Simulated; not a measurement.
# C4Ca9, a composed functional: a self-consistent calculation at fixed positions

Program: an electronic-structure code (development build), plane waves with its own PAW datasets. The cell is a known structure type with other elements put in, at an estimated volume. It was generated, and needn't be a real material.

## Input

Lengths are in Å, energies in eV and positions fractional. Keys for the starting density, mixing and convergence are left out.

```yaml
crystal:
  lattice:
    - [0.0, 5.368411, 0.0]
    - [11.272936, -2.684205, 0.0]
    - [1.694206, 0.0, -6.240007]
  atoms:
    - { symbol: C, position: [0.8497, 0.6994, 0.21378] }
    - { symbol: C, position: [0.1503, 0.3006, 0.78622] }
    - { symbol: C, position: [0.38538, 0.77076, 0.93571] }
    - { symbol: C, position: [0.61462, 0.22924, 0.06429] }
    - { symbol: Ca, position: [0.0, 0.0, 0.0] }
    - { symbol: Ca, position: [0.9144, 0.8288, 0.641] }
    - { symbol: Ca, position: [0.0856, 0.1712, 0.359] }
    - { symbol: Ca, position: [0.23302, 0.46604, 0.1569] }
    - { symbol: Ca, position: [0.76698, 0.53396, 0.8431] }
    - { symbol: Ca, position: [0.3081, 0.6162, 0.5235] }
    - { symbol: Ca, position: [0.6919, 0.3838, 0.4765] }
    - { symbol: Ca, position: [0.45656, 0.91312, 0.3255] }
    - { symbol: Ca, position: [0.54344, 0.08688, 0.6745] }
kpoints:
  mp_grid: { grid: [4, 2, 3], shift: [0.0, 0.5, 0.0] }
magnetization:
  spin_polarized: false
scf:
  occupations: { method: fermi_dirac, width: 0.039 }
  lower_state_search: "off"
hamiltonian:
  pseudopotentials: { kind: paw }
  xc: { exchange: r2scan, correlation: pbe }
basis:
  ecutwfc: 500
```

## Result

- Free energy: -17379.0543 eV per cell, -1336.8503 eV per atom (its zero depends on the PAW datasets)
- Energy extrapolated to zero smearing: -17379.0288 eV per cell
- Valence electrons: 106
- k-points at the start of the run: 12
- Spin: not polarised

Electrons near each atom are the smooth valence density's integral over a sphere (radii in Å: C 1.06, Ca 1.40). The spheres may overlap, only waves up to 11 Å⁻¹ are summed, and the values aren't ionic charges.

| Atom | Electrons |
|---|---|
| C 1 | 3.01 |
| C 2 | 3.01 |
| C 3 | 3.02 |
| C 4 | 3.02 |
| Ca 5 | 8.34 |
| Ca 6 | 8.35 |
| Ca 7 | 8.35 |
| Ca 8 | 8.37 |
| Ca 9 | 8.37 |
| Ca 10 | 8.35 |
| Ca 11 | 8.35 |
| Ca 12 | 8.37 |
| Ca 13 | 8.37 |

Long-wave Fourier components of the smooth valence density, as its integral over the cell times exp(-iG·r), in electrons:

| h k l | d, Å | Re | Im |
|---|---|---|---|
| 0 1 0 | 10.879 | 0.63 | 0.00 |
| 0 0 1 | 6.240 | -8.86 | 0.00 |
| 0 1 1 | 6.153 | -3.91 | 0.00 |
| 0 2 0 | 5.439 | 10.2 | 0.00 |
| 1 0 0 | 5.212 | 1.22 | 0.00 |
| 1 -1 0 | 5.212 | 1.22 | 0.00 |
| 0 1 -1 | 4.888 | 4.20 | 0.00 |
| 0 2 1 | 4.765 | 12.7 | 0.00 |
| 1 1 0 | 4.315 | 2.46 | 0.00 |
| 1 -2 0 | 4.315 | 2.45 | 0.00 |
| 1 0 1 | 4.130 | -4.10 | 0.00 |
| 1 -1 -1 | 4.130 | -4.09 | 0.00 |
| 1 0 -1 | 3.882 | 18.2 | 0.00 |
| 1 -1 1 | 3.882 | 18.3 | 0.00 |

This state isn't known to be the ground state.
